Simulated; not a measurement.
# Cu2Si2Tb, PBE: a self-consistent calculation at fixed positions

Program: an electronic-structure code (development build), plane waves with its own PAW datasets. The cell is a known structure type with other elements put in, then strained and with its atoms displaced. It was generated, and needn't be a real material.

## Input

Lengths are in Å, energies in eV and positions fractional. Keys for the starting density, mixing and convergence are left out.

```yaml
crystal:
  lattice:
    - [-0.006238, 3.83592, -0.011405]
    - [3.831366, -0.006238, 0.005193]
    - [1.905948, 1.92937, -4.816024]
  atoms:
    - { symbol: Cu, position: [0.780769, 0.278575, 0.457768] }
    - { symbol: Cu, position: [0.226207, 0.699073, 0.483564] }
    - { symbol: Si, position: [0.338479, 0.354066, 0.259831] }
    - { symbol: Si, position: [0.567769, 0.699811, 0.756566] }
    - { symbol: Tb, position: [0.030159, 0.966922, 0.975553] }
kpoints:
  mp_grid: { grid: [5, 5, 4], shift: [0.5, 0.0, 0.5] }
magnetization:
  spin_polarized: false
scf:
  occupations: { method: fermi_dirac }
  lower_state_search: "off"
hamiltonian:
  pseudopotentials: { kind: paw }
  xc: pbe
basis:
  ecutwfc: 420
```

## Result

- Free energy: -24461.1729 eV per cell, -4892.2346 eV per atom (its zero depends on the PAW datasets)
- Energy extrapolated to zero smearing: -24460.7917 eV per cell
- Valence electrons: 65
- k-points at the start of the run: 50
- Spin: not polarised

Electrons near each atom are the smooth valence density's integral over a sphere (radii in Å: Cu 1.40, Si 1.40, Tb 1.40). The spheres may overlap, only waves up to 11 Å⁻¹ are summed, and the values aren't ionic charges.

| Atom | Electrons |
|---|---|
| Cu 1 | 19.41 |
| Cu 2 | 19.30 |
| Si 3 | 4.40 |
| Si 4 | 3.89 |
| Tb 5 | 17.16 |

Long-wave Fourier components of the smooth valence density, as its integral over the cell times exp(-iG·r), in electrons:

| h k l | d, Å | Re | Im |
|---|---|---|---|
| 0 0 1 | 4.813 | -18.1 | -3.86 |
| 1 0 1 | 3.571 | 8.25 | -1.49 |
| 0 1 0 | 3.563 | 3.63 | 2.47 |
| 0 1 1 | 3.556 | 14.5 | 6.69 |
| 1 0 0 | 3.556 | 15.8 | -3.39 |
| 1 -1 0 | 2.715 | -16.4 | -0.84 |
| 1 1 1 | 2.706 | -13.4 | -4.10 |
| 1 0 2 | 2.468 | 10.8 | 1.40 |
| 0 1 -1 | 2.463 | 19.2 | -0.57 |
| 0 1 2 | 2.457 | 6.82 | 3.68 |
| 1 0 -1 | 2.454 | 3.35 | -1.68 |
| 0 0 2 | 2.406 | 31.9 | 12.2 |
| 1 -1 1 | 2.371 | 34.0 | -0.13 |
| 1 1 2 | 2.361 | 31.6 | 13.0 |

This state isn't known to be the ground state.
